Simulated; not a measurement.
# F3La, r2SCAN: a self-consistent calculation at fixed positions

Program: an electronic-structure code (development build), plane waves with its own PAW datasets. The cell is strained, with displaced atoms. It was generated, and needn't be a real material.

## Input

Lengths are in Å, energies in eV and positions fractional. Keys for the starting density, mixing and convergence are left out.

```yaml
crystal:
  lattice:
    - [0.030826, 3.850842, -0.219549]
    - [3.709886, 0.030826, -0.072752]
    - [1.933824, 2.132364, -3.516003]
  atoms:
    - { symbol: F, position: [0.258931, 0.858115, 0.425629] }
    - { symbol: F, position: [0.703282, 0.330923, 0.490462] }
    - { symbol: La, position: [0.999, 0.048132, 0.99992] }
    - { symbol: F, position: [0.519015, 0.509454, 0.959895] }
kpoints:
  mp_grid: { grid: [6, 6, 5], shift: [0.0, 0.0, 0.0] }
magnetization:
  spin_polarized: false
scf:
  occupations: { method: fermi_dirac }
  lower_state_search: "off"
hamiltonian:
  pseudopotentials: { kind: paw }
  xc: r2scan
basis:
  ecutwfc: 500
```

## Result

- Free energy: -8701.9794 eV per cell, -2175.4949 eV per atom (its zero depends on the PAW datasets)
- Energy extrapolated to zero smearing: -8701.9794 eV per cell
- Valence electrons: 32
- k-points at the start of the run: 92
- Spin: not polarised

Electrons near each atom are the smooth valence density's integral over a sphere (radii in Å: F 0.96, La 1.40). The spheres may overlap, only waves up to 11 Å⁻¹ are summed, and the values aren't ionic charges.

| Atom | Electrons |
|---|---|
| F 1 | 6.79 |
| F 2 | 6.80 |
| La 3 | 8.11 |
| F 4 | 6.77 |

Long-wave Fourier components of the smooth valence density, as its integral over the cell times exp(-iG·r), in electrons:

| h k l | d, Å | Re | Im |
|---|---|---|---|
| 1 0 1 | 3.502 | -1.22 | -0.87 |
| 0 0 1 | 3.352 | -0.65 | -1.53 |
| 0 1 1 | 3.297 | 0.01 | -2.94 |
| 0 1 0 | 3.195 | -0.71 | -1.51 |
| 1 0 0 | 3.176 | -3.30 | 0.46 |
| 1 1 1 | 2.682 | -1.79 | 1.58 |
| 1 -1 0 | 2.647 | 0.46 | -6.02 |
| 1 1 2 | 2.212 | 15.1 | 1.31 |
| 1 -1 1 | 2.132 | 10.8 | 8.49 |
| 1 0 2 | 2.033 | -0.74 | -0.39 |
| 1 -1 -1 | 2.027 | 12.4 | 2.59 |
| 1 1 0 | 1.994 | 12.2 | -4.68 |
| 0 1 2 | 1.946 | -4.72 | -1.91 |
| 2 0 1 | 1.916 | 11.6 | 3.71 |

This state isn't known to be the ground state.
